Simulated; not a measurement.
# Ba4O12Mn2W2, r2SCAN +U: a self-consistent calculation at fixed positions

Program: an electronic-structure code (development build), plane waves with its own PAW datasets. The cell is strained, with displaced atoms. It was generated, and needn't be a real material.

## Input

Lengths are in Å, energies in eV and positions fractional. Keys for the starting density, mixing and convergence are left out.

```yaml
crystal:
  lattice:
    - [-4.146236, 0.017626, 4.101993]
    - [4.171151, -0.000758, 4.126908]
    - [-0.018384, 8.189711, 0.016868]
  atoms:
    - { symbol: Ba, position: [0.997261, 0.502119, 0.243466] }
    - { symbol: Ba, position: [0.500476, 0.985961, 0.757596] }
    - { symbol: Ba, position: [0.995186, 0.505947, 0.750985] }
    - { symbol: Ba, position: [0.507028, 0.003991, 0.248068] }
    - { symbol: O, position: [0.257216, 0.75082, 0.499134] }
    - { symbol: O, position: [0.745509, 0.257603, 0.993389] }
    - { symbol: O, position: [0.994969, 0.995646, 0.251726] }
    - { symbol: O, position: [0.49892, 0.501912, 0.753284] }
    - { symbol: O, position: [0.258123, 0.749033, 0.993226] }
    - { symbol: O, position: [0.745844, 0.244588, 0.501098] }
    - { symbol: O, position: [0.997226, 0.0003, 0.742221] }
    - { symbol: O, position: [0.499292, 0.492506, 0.252853] }
    - { symbol: O, position: [0.248557, 0.234511, 0.001695] }
    - { symbol: O, position: [0.741007, 0.750877, 0.500063] }
    - { symbol: O, position: [0.256432, 0.249723, 0.495468] }
    - { symbol: O, position: [0.751722, 0.750649, 0.998507] }
    - { symbol: Mn, position: [0.998624, 0.998986, 5.9e-05], spin: 4.5 }
    - { symbol: Mn, position: [0.493614, 0.493675, 0.494809], spin: 4.5 }
    - { symbol: W, position: [0.993985, 0.015034, 0.503485], spin: 1.0 }
    - { symbol: W, position: [0.508397, 0.52065, 0.998751], spin: -1.0 }
kpoints:
  mp_grid: { grid: [3, 3, 3], shift: [0.0, 0.0, 0.0] }
magnetization:
  spin_polarized: true
scf:
  occupations: { method: fermi_dirac }
hamiltonian:
  pseudopotentials: { kind: paw }
  xc: r2scan
  hubbard:
    projectors: all-electron-ortho-atomic
    sites:
      - { species: Mn, l: d, u: 1.85, j: 0.97 }
      - { species: W, l: d, u: 3.93, j: 0.57 }
basis:
  ecutwfc: 500
```

## Result

- Free energy: -59296.4577 eV per cell, -2964.8229 eV per atom (its zero depends on the PAW datasets)
- Energy extrapolated to zero smearing: -59296.4047 eV per cell
- Valence electrons: 170
- k-points at the start of the run: 14
- Spin: collinear
- Total spin moment of the cell: about 8.0 μB

Electrons near each atom are the smooth valence density's integral over a sphere (radii in Å: Ba 1.40, O 0.95, Mn 1.40, W 1.40). The spheres may overlap, only waves up to 11 Å⁻¹ are summed, and the values aren't ionic charges. The spin moments are the program's own, from other spheres that don't overlap.

| Atom | Electrons | Spin moment, μB |
|---|---|---|
| Ba 1 | 7.37 | 0.00 |
| Ba 2 | 7.39 | 0.00 |
| Ba 3 | 7.37 | 0.00 |
| Ba 4 | 7.38 | 0.00 |
| O 5 | 5.67 | 0.03 |
| O 6 | 5.70 | 0.03 |
| O 7 | 5.70 | 0.02 |
| O 8 | 5.72 | -0.02 |
| O 9 | 5.74 | 0.03 |
| O 10 | 5.72 | 0.02 |
| O 11 | 5.73 | 0.01 |
| O 12 | 5.72 | -0.01 |
| O 13 | 5.67 | -0.01 |
| O 14 | 5.67 | 0.00 |
| O 15 | 5.71 | 0.00 |
| O 16 | 5.78 | -0.03 |
| Mn 17 | 14.51 | 3.71 |
| Mn 18 | 14.64 | 3.65 |
| W 19 | 12.47 | 0.11 |
| W 20 | 12.61 | -0.36 |

Long-wave Fourier components of the smooth valence density, as the integral over the cell of the density times exp(-iG·r), in electrons:

| h k l | d, Å | Re | Im |
|---|---|---|---|
| 0 0 1 | 8.190 | 0.64 | 0.21 |
| 0 1 0 | 5.867 | 0.48 | 0.76 |
| 1 0 0 | 5.832 | -1.42 | 1.43 |
| 0 1 -1 | 4.770 | 5.69 | 2.25 |
| 0 1 1 | 4.769 | 3.24 | 3.15 |
| 1 0 1 | 4.764 | 4.69 | 1.26 |
| 1 0 -1 | 4.737 | 4.93 | 0.27 |
| 1 -1 0 | 4.159 | 41.9 | 1.82 |
| 1 1 0 | 4.114 | 41.7 | -1.38 |
| 0 0 2 | 4.095 | 41.9 | 1.68 |
| 1 -1 1 | 3.715 | -1.17 | -2.08 |
| 1 -1 -1 | 3.701 | -0.04 | -0.65 |
| 1 1 1 | 3.683 | 0.44 | -2.19 |
| 1 1 -1 | 3.670 | -2.08 | -3.09 |

This state isn't known to be the ground state.
